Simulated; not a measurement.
# Ba2CoO6W, PBE: a self-consistent calculation at fixed positions

Program: an electronic-structure code (development build), plane waves with its own PAW datasets. The cell is strained, with displaced atoms. It was generated, and needn't be a real material.

## Input

Lengths are in Å, energies in eV and positions fractional. Keys for the starting density, mixing and convergence are left out.

```yaml
crystal:
  lattice:
    - [-0.007677, 4.158825, 4.129304]
    - [4.037624, 0.051715, 4.069913]
    - [4.094084, 4.155893, -0.004745]
  atoms:
    - { symbol: Ba, position: [0.25412, 0.257919, 0.246865] }
    - { symbol: Ba, position: [0.757663, 0.740279, 0.750156] }
    - { symbol: Co, position: [0.007787, 0.991873, 0.002781] }
    - { symbol: O, position: [0.733975, 0.256437, 0.264972] }
    - { symbol: O, position: [0.273017, 0.741799, 0.252136] }
    - { symbol: O, position: [0.25687, 0.736744, 0.750437] }
    - { symbol: O, position: [0.741055, 0.252185, 0.738878] }
    - { symbol: O, position: [0.273602, 0.260124, 0.735284] }
    - { symbol: O, position: [0.738957, 0.733571, 0.267488] }
    - { symbol: W, position: [0.499954, 0.505577, 0.490339] }
kpoints:
  mp_grid: { grid: [4, 4, 4], shift: [0.0, 0.0, 0.0] }
magnetization:
  spin_polarized: false
scf:
  occupations: { method: fermi_dirac }
  lower_state_search: "off"
hamiltonian:
  pseudopotentials: { kind: paw }
  xc: pbe
basis:
  ecutwfc: 420
```

## Result

- Free energy: -30821.8917 eV per cell, -3082.1892 eV per atom (its zero depends on the PAW datasets)
- Energy extrapolated to zero smearing: -30821.8180 eV per cell
- Valence electrons: 87
- k-points at the start of the run: 36
- Spin: not polarised

Electrons near each atom are the smooth valence density's integral over a sphere (radii in Å: Ba 1.40, Co 1.39, O 0.95, W 1.40). The spheres may overlap, only waves up to 11 Å⁻¹ are summed, and the values aren't ionic charges.

| Atom | Electrons |
|---|---|
| Ba 1 | 7.39 |
| Ba 2 | 7.39 |
| Co 3 | 16.40 |
| O 4 | 5.70 |
| O 5 | 5.71 |
| O 6 | 5.67 |
| O 7 | 5.66 |
| O 8 | 5.69 |
| O 9 | 5.70 |
| W 10 | 13.26 |

Long-wave Fourier components of the smooth valence density, as its integral over the cell times exp(-iG·r), in electrons:

| h k l | d, Å | Re | Im |
|---|---|---|---|
| 1 0 0 | 4.762 | 1.55 | -0.64 |
| 0 0 1 | 4.758 | 2.58 | -0.79 |
| 1 1 1 | 4.750 | 2.35 | -0.43 |
| 0 1 0 | 4.671 | 1.91 | 1.02 |
| 1 0 1 | 4.131 | 23.2 | -0.61 |
| 1 1 0 | 4.101 | 23.3 | 0.51 |
| 0 1 1 | 4.069 | 23.2 | 1.45 |
| 2 1 1 | 2.930 | 17.3 | 0.22 |
| 1 1 2 | 2.917 | 16.9 | -0.07 |
| 1 0 -1 | 2.912 | 17.1 | -2.16 |
| 0 1 -1 | 2.891 | 16.7 | 0.61 |
| 1 -1 0 | 2.882 | 16.7 | -1.29 |
| 1 2 1 | 2.866 | 16.6 | 0.34 |
| 2 1 2 | 2.500 | 6.69 | -1.41 |

This state isn't known to be the ground state.
